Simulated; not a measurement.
# SrTb, PBE: a self-consistent calculation at fixed positions

Program: an electronic-structure code (development build), plane waves with its own PAW datasets. The cell is a crystal's, with a point defect. It was generated, and needn't be a real material.

## Input

Lengths are in Å, energies in eV and positions fractional. Keys for the starting density, mixing and convergence are left out.

```yaml
crystal:
  lattice:
    - [3.776046, 0.05859, 0.037092]
    - [-1.837283, 3.18134, -0.008369]
    - [0.058544, 0.018547, 5.88302]
  atoms:
    - { symbol: Sr, position: [0.225678, 0.595695, 0.249269] }
    - { symbol: Tb, position: [0.659957, 0.336437, 0.743325] }
kpoints:
  mp_grid: { grid: [6, 6, 3], shift: [0.0, 0.0, 0.0] }
magnetization:
  spin_polarized: false
scf:
  occupations: { method: fermi_dirac }
  lower_state_search: "off"
hamiltonian:
  pseudopotentials: { kind: paw }
  xc: pbe
basis:
  ecutwfc: 420
```

## Result

- Free energy: -13482.4737 eV per cell, -6741.2368 eV per atom (its zero depends on the PAW datasets)
- Energy extrapolated to zero smearing: -13482.0295 eV per cell
- Valence electrons: 29
- k-points at the start of the run: 56
- Spin: not polarised

Electrons near each atom are the smooth valence density's integral over a sphere (radii in Å: Sr 1.40, Tb 1.40). The spheres may overlap, only waves up to 11 Å⁻¹ are summed, and the values aren't ionic charges.

| Atom | Electrons |
|---|---|
| Sr 1 | 8.13 |
| Tb 2 | 16.87 |

Long-wave Fourier components of the smooth valence density, as its integral over the cell times exp(-iG·r), in electrons:

| h k l | d, Å | Re | Im |
|---|---|---|---|
| 0 0 1 | 5.882 | -0.65 | 8.46 |
| 1 0 0 | 3.299 | -5.84 | 5.47 |
| 1 -1 0 | 3.210 | -8.76 | -7.29 |
| 0 1 0 | 3.209 | -10.3 | -7.62 |
| 0 0 2 | 2.941 | -15.9 | -1.01 |
| 1 0 1 | 2.902 | -13.7 | -7.17 |
| 1 0 -1 | 2.853 | 14.0 | 6.24 |
| 1 -1 1 | 2.834 | 13.3 | -1.60 |
| 0 1 1 | 2.824 | 12.2 | -1.81 |
| 0 1 -1 | 2.810 | -11.7 | 2.63 |
| 1 -1 -1 | 2.801 | -12.8 | 2.46 |
| 1 0 2 | 2.218 | 4.91 | -4.16 |
| 1 -1 2 | 2.183 | 5.23 | 6.05 |
| 0 1 2 | 2.175 | 6.25 | 6.22 |

This state isn't known to be the ground state.
